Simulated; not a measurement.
# Au3Ho, r2SCAN: a self-consistent calculation at fixed positions

Program: an electronic-structure code (development build), plane waves with its own PAW datasets. The cell is a known structure type with other elements put in, at an estimated volume. It was generated, and needn't be a real material.

## Input

Lengths are in Å, energies in eV and positions fractional. Keys for the starting density, mixing and convergence are left out.

```yaml
crystal:
  lattice:
    - [4.258674, 0.0, 0.0]
    - [0.0, 4.258674, 0.0]
    - [0.0, 0.0, 4.258674]
  atoms:
    - { symbol: Au, position: [0.0, 0.5, 0.5] }
    - { symbol: Au, position: [0.5, 0.0, 0.5] }
    - { symbol: Au, position: [0.5, 0.5, 0.0] }
    - { symbol: Ho, position: [0.0, 0.0, 0.0] }
kpoints:
  mp_grid: { grid: [4, 4, 4], shift: [0.5, 0.5, 0.5] }
magnetization:
  spin_polarized: false
scf:
  occupations: { method: fermi_dirac }
  lower_state_search: standard
hamiltonian:
  pseudopotentials: { kind: paw }
  xc: r2scan
basis:
  ecutwfc: 500
```

## Result

- Free energy: -50820.6148 eV per cell, -12705.1537 eV per atom (its zero depends on the PAW datasets)
- Energy extrapolated to zero smearing: -50820.4094 eV per cell
- Valence electrons: 78
- k-points at the start of the run: 32 (the crystal's symmetry wasn't imposed)
- Spin: not polarised

Electrons near each atom are the smooth valence density's integral over a sphere (radii in Å: Au 1.40, Ho 1.40). The spheres may overlap, only waves up to 11 Å⁻¹ are summed, and the values aren't ionic charges.

| Atom | Electrons |
|---|---|
| Au 1 | 17.90 |
| Au 2 | 17.90 |
| Au 3 | 17.90 |
| Ho 4 | 18.99 |

Long-wave Fourier components of the smooth valence density, as its integral over the cell times exp(-iG·r), in electrons:

| h k l | d, Å | Re | Im |
|---|---|---|---|
| 0 0 1 | 4.259 | 1.55 | 0.00 |
| 0 1 0 | 4.259 | 1.55 | 0.00 |
| 1 0 0 | 4.259 | 1.55 | 0.00 |
| 0 1 1 | 3.011 | 1.83 | 0.00 |
| 0 1 -1 | 3.011 | 1.83 | 0.00 |
| 1 0 1 | 3.011 | 1.83 | 0.00 |
| 1 0 -1 | 3.011 | 1.83 | 0.00 |
| 1 1 0 | 3.011 | 1.83 | 0.00 |
| 1 -1 0 | 3.011 | 1.83 | 0.00 |
| 1 1 1 | 2.459 | 40.2 | 0.00 |
| 1 1 -1 | 2.459 | 40.2 | 0.00 |
| 1 -1 1 | 2.459 | 40.2 | 0.00 |
| 1 -1 -1 | 2.459 | 40.2 | 0.00 |
| 0 0 2 | 2.129 | 33.5 | 0.00 |

This state isn't known to be the ground state.
